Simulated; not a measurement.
# SLa, PBE: a self-consistent calculation at fixed positions

Program: an electronic-structure code (development build), plane waves with its own PAW datasets. The cell is a crystal's, with a point defect. It was generated, and needn't be a real material.

## Input

Lengths are in Å, energies in eV and positions fractional. Keys for the starting density, mixing and convergence are left out.

```yaml
crystal:
  lattice:
    - [3.802361, -0.095604, 0.059848]
    - [-0.095604, 3.759213, -0.035709]
    - [0.059848, -0.035709, 3.865704]
  atoms:
    - { symbol: S, position: [0.476125, 0.49333, 0.536871] }
    - { symbol: La, position: [0.017319, 0.02163, 0.995088] }
kpoints:
  mp_grid: { grid: [5, 5, 5], shift: [0.0, 0.5, 0.5] }
magnetization:
  spin_polarized: false
scf:
  occupations: { method: fermi_dirac }
  lower_state_search: "off"
hamiltonian:
  pseudopotentials: { kind: paw }
  xc: pbe
basis:
  ecutwfc: 420
```

## Result

- Free energy: -7155.5205 eV per cell, -3577.7602 eV per atom (its zero depends on the PAW datasets)
- Energy extrapolated to zero smearing: -7155.4868 eV per cell
- Valence electrons: 17
- k-points at the start of the run: 63
- Spin: not polarised

Electrons near each atom are the smooth valence density's integral over a sphere (radii in Å: S 1.32, La 1.40). The spheres may overlap, only waves up to 11 Å⁻¹ are summed, and the values aren't ionic charges.

| Atom | Electrons |
|---|---|
| S 1 | 5.24 |
| La 2 | 8.17 |

Long-wave Fourier components of the smooth valence density, as its integral over the cell times exp(-iG·r), in electrons:

| h k l | d, Å | Re | Im |
|---|---|---|---|
| 0 0 1 | 3.864 | 2.04 | 1.07 |
| 1 0 0 | 3.797 | 1.90 | -1.19 |
| 0 1 0 | 3.755 | 1.78 | -0.91 |
| 1 0 1 | 2.751 | 5.64 | -0.45 |
| 1 -1 0 | 2.740 | 5.56 | 0.33 |
| 0 1 -1 | 2.717 | 5.33 | 0.04 |
| 0 1 1 | 2.670 | 5.20 | -0.73 |
| 1 0 -1 | 2.668 | 5.09 | 0.34 |
| 1 1 0 | 2.606 | 4.83 | -0.34 |
| 1 -1 1 | 2.272 | 0.88 | 0.28 |
| 1 -1 -1 | 2.199 | 0.90 | -0.37 |
| 1 1 1 | 2.169 | 0.78 | -0.35 |
| 1 1 -1 | 2.152 | 0.84 | -0.88 |
| 0 0 2 | 1.932 | 1.85 | -0.21 |

This state isn't known to be the ground state.
